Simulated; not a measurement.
# PdRb2Br6, r2SCAN: a self-consistent calculation at fixed positions

Program: an electronic-structure code (development build), plane waves with its own PAW datasets. The cell is a slab in vacuum. It was generated, and needn't be a real material.

## Input

Lengths are in Å, energies in eV and positions fractional. Keys for the starting density, mixing and convergence are left out.

```yaml
crystal:
  lattice:
    - [7.142608, 0.0, 0.0]
    - [3.656797, 6.246726, 0.0]
    - [0.0, 0.0, 20.03613568]
  atoms:
    - { symbol: Pd, position: [0.214792, 0.140674, 0.49683247] }
    - { symbol: Rb, position: [0.476948, 0.529047, 0.57351561] }
    - { symbol: Rb, position: [0.841477, 0.825081, 0.43313149] }
    - { symbol: Br, position: [0.273034, 0.395984, 0.4242335] }
    - { symbol: Br, position: [0.994175, 0.470537, 0.5757665] }
    - { symbol: Br, position: [0.00356, 0.011732, 0.57299973] }
    - { symbol: Br, position: [0.33854, 0.867124, 0.43151458] }
    - { symbol: Br, position: [0.490607, 0.989953, 0.57034247] }
    - { symbol: Br, position: [0.829426, 0.362065, 0.43618787] }
kpoints:
  mp_grid: { grid: [3, 3, 1], shift: [0.0, 0.0, 0.0] }
magnetization:
  spin_polarized: false
scf:
  occupations: { method: gaussian, width: 0.0429 }
  lower_state_search: "off"
hamiltonian:
  pseudopotentials: { kind: paw }
  xc: r2scan
efield:
  axis: 3
  dipole_correction: true
basis:
  ecutwfc: 500
```

## Result

- Free energy: -30306.6930 eV per cell, -3367.4103 eV per atom (its zero depends on the PAW datasets)
- Energy extrapolated to zero smearing: -30306.6930 eV per cell
- Valence electrons: 78
- k-points at the start of the run: 5
- Spin: not polarised

Electrons near each atom are the smooth valence density's integral over a sphere (radii in Å: Pd 1.40, Rb 1.40, Br 1.40). The spheres may overlap, only waves up to 11 Å⁻¹ are summed, and the values aren't ionic charges.

| Atom | Electrons |
|---|---|
| Pd 1 | 17.58 |
| Rb 2 | 7.45 |
| Rb 3 | 7.47 |
| Br 4 | 6.06 |
| Br 5 | 6.06 |
| Br 6 | 6.02 |
| Br 7 | 6.37 |
| Br 8 | 6.24 |
| Br 9 | 6.04 |

Long-wave Fourier components of the smooth valence density, as its integral over the cell times exp(-iG·r), in electrons:

| h k l | d, Å | Re | Im |
|---|---|---|---|
| 0 0 1 | 20.036 | -70.9 | 0.41 |
| 0 0 2 | 10.018 | 52.0 | -0.35 |
| 0 0 3 | 6.679 | -27.8 | -0.38 |
| 0 1 0 | 6.247 | 7.63 | -9.55 |
| 1 1 0 | 6.237 | -11.1 | -15.1 |
| 1 0 0 | 6.164 | 5.10 | -16.3 |
| 0 1 1 | 5.964 | -7.26 | 9.29 |
| 0 1 -1 | 5.964 | -8.60 | 9.87 |
| 1 1 1 | 5.955 | 12.1 | 16.8 |
| 1 1 -1 | 5.955 | 9.36 | 12.6 |
| 1 0 1 | 5.892 | -4.77 | 14.4 |
| 1 0 -1 | 5.892 | -4.92 | 17.2 |
| 0 1 2 | 5.301 | 7.51 | -9.09 |
| 0 1 -2 | 5.301 | 9.87 | -10.3 |

This state isn't known to be the ground state.
